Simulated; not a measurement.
# FeGa3La, a composed functional: a self-consistent calculation at fixed positions

Program: an electronic-structure code (development build), plane waves with its own PAW datasets. The cell is a known structure type with other elements put in, then strained and with its atoms displaced. It was generated, and needn't be a real material.

## Input

Lengths are in Å, energies in eV and positions fractional. Keys for the starting density, mixing and convergence are left out.

```yaml
crystal:
  lattice:
    - [4.285125, -0.008391, 0.00416]
    - [-0.008391, 4.340218, -0.007596]
    - [0.00416, -0.007596, 4.27958]
  atoms:
    - { symbol: Fe, position: [0.512681, 0.492306, 0.494716], spin: 4.0 }
    - { symbol: Ga, position: [0.529358, 0.517354, 0.007468] }
    - { symbol: Ga, position: [0.025043, 0.509807, 0.474439] }
    - { symbol: Ga, position: [0.510996, 0.977683, 0.467811] }
    - { symbol: La, position: [0.99621, 0.987614, 0.019417] }
kpoints:
  mp_grid: { grid: [4, 4, 4], shift: [0, 0, 0] }
magnetization:
  spin_polarized: true
scf:
  occupations: { method: gaussian, width: 0.0278 }
hamiltonian:
  pseudopotentials: { kind: paw }
  xc:
    exchange: pbe
    correlation: pbe
    exx: { coeff: 0.236, omega: 0.175 }
basis:
  ecutwfc: 420
```

## Result

- Free energy: -22083.2693 eV per cell, -4416.6539 eV per atom (its zero depends on the PAW datasets)
- Energy extrapolated to zero smearing: -22083.2692 eV per cell
- Valence electrons: 66
- k-points at the start of the run: 36
- Spin: collinear
- Total spin moment of the cell: about 0.9 μB

Electrons near each atom are the smooth valence density's integral over a sphere (radii in Å: Fe 1.40, Ga 1.40, La 1.40). The spheres may overlap, only waves up to 11 Å⁻¹ are summed, and the values aren't ionic charges. The spin moments are the program's own, from other spheres that don't overlap.

| Atom | Electrons | Spin moment, μB |
|---|---|---|
| Fe 1 | 17.19 | 1.22 |
| Ga 2 | 12.71 | -0.03 |
| Ga 3 | 12.70 | -0.03 |
| Ga 4 | 12.65 | -0.03 |
| La 5 | 8.41 | 0.01 |

Long-wave Fourier components of the smooth valence density, as its integral over the cell times exp(-iG·r), in electrons:

| h k l | d, Å | Re | Im |
|---|---|---|---|
| 0 1 0 | 4.340 | -17.9 | 3.16 |
| 1 0 0 | 4.285 | -17.7 | 2.27 |
| 0 0 1 | 4.280 | -17.5 | -5.58 |
| 1 -1 0 | 3.055 | 6.72 | 0.39 |
| 0 1 -1 | 3.053 | 6.32 | 0.11 |
| 1 1 0 | 3.043 | 6.38 | -1.26 |
| 0 1 1 | 3.042 | 7.12 | 0.02 |
| 1 0 1 | 3.031 | 6.67 | 2.35 |
| 1 0 -1 | 3.025 | 6.61 | 0.94 |
| 1 -1 1 | 2.491 | 16.8 | -0.05 |
| 1 -1 -1 | 2.482 | 16.0 | -3.75 |
| 1 1 -1 | 2.482 | 15.8 | -4.82 |
| 1 1 1 | 2.479 | 16.0 | -1.07 |
| 0 2 0 | 2.170 | 32.3 | 0.65 |

This state isn't known to be the ground state.
